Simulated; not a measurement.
# Co4O4, r2SCAN +U: a self-consistent calculation at fixed positions

Program: an electronic-structure code (development build), plane waves with its own PAW datasets. The cell is strained, with displaced atoms. It was generated, and needn't be a real material.

## Input

Lengths are in Å, energies in eV and positions fractional. Keys for the starting density, mixing and convergence are left out.

```yaml
crystal:
  lattice:
    - [-2.151498, 4.301282, 2.146841]
    - [2.15241, -2.151201, 4.295714]
    - [2.149169, 2.149173, 0.000607]
  atoms:
    - { symbol: Co, position: [0.997336, 0.01001, 0.011903], spin: 3.0 }
    - { symbol: Co, position: [0.011939, 0.502128, 0.479476], spin: -3.0 }
    - { symbol: Co, position: [0.513713, 0.759627, 0.766198], spin: 3.0 }
    - { symbol: Co, position: [0.491765, 0.23834, 0.232895], spin: -3.0 }
    - { symbol: O, position: [0.253406, 0.38232, 0.890411], spin: 0.0 }
    - { symbol: O, position: [0.253757, 0.879327, 0.39647], spin: 0.0 }
    - { symbol: O, position: [0.7532, 0.1419, 0.616735], spin: 0.0 }
    - { symbol: O, position: [0.748299, 0.619915, 0.112871], spin: 0.0 }
kpoints:
  mp_grid: { grid: [4, 4, 6], shift: [0.0, 0.5, 0.5] }
magnetization:
  spin_polarized: true
scf:
  occupations: { method: fermi_dirac, width: 0.0984 }
hamiltonian:
  pseudopotentials: { kind: paw }
  xc: r2scan
  hubbard:
    projectors: all-electron-ortho-atomic
    sites: [{ species: Co, l: d, u_eff: 2.09 }]
basis:
  ecutwfc: 500
```

## Result

- Free energy: -22796.8631 eV per cell, -2849.6079 eV per atom (its zero depends on the PAW datasets)
- Energy extrapolated to zero smearing: -22796.8631 eV per cell
- Valence electrons: 92
- k-points at the start of the run: 48
- Spin: collinear
- Total spin moment of the cell: about 0.0 μB

Electrons near each atom are the smooth valence density's integral over a sphere (radii in Å: Co 1.39, O 0.95). The spheres may overlap, only waves up to 11 Å⁻¹ are summed, and the values aren't ionic charges. The spin moments are the program's own, from other spheres that don't overlap.

| Atom | Electrons | Spin moment, μB |
|---|---|---|
| Co 1 | 16.31 | 2.60 |
| Co 2 | 16.43 | -2.58 |
| Co 3 | 16.36 | 2.58 |
| Co 4 | 16.45 | -2.58 |
| O 5 | 5.79 | -0.07 |
| O 6 | 5.78 | 0.06 |
| O 7 | 5.79 | 0.01 |
| O 8 | 5.76 | 0.02 |

Long-wave Fourier components of the smooth valence density, as its integral over the cell times exp(-iG·r), in electrons:

| h k l | d, Å | Re | Im |
|---|---|---|---|
| 0 1 0 | 5.183 | 1.32 | -1.17 |
| 1 0 0 | 4.964 | -0.17 | -0.35 |
| 1 -1 0 | 3.948 | -0.41 | 1.62 |
| 1 1 0 | 3.306 | -2.90 | 0.05 |
| 1 0 1 | 2.906 | -4.28 | -1.05 |
| 0 0 1 | 2.906 | 2.59 | -2.27 |
| 0 1 1 | 2.593 | -1.28 | -0.40 |
| 1 -1 1 | 2.592 | 1.70 | 1.31 |
| 0 2 0 | 2.591 | 0.11 | -1.96 |
| 1 -2 0 | 2.483 | 29.3 | -0.56 |
| 2 0 0 | 2.482 | 28.9 | -1.65 |
| 1 1 1 | 2.482 | 28.7 | 0.12 |
| 0 1 -1 | 2.481 | 29.2 | -1.21 |
| 2 -1 0 | 2.409 | -1.26 | 2.51 |

A later search on this cell and these settings reached a state 21 meV per atom lower, so the state above isn't the ground state.
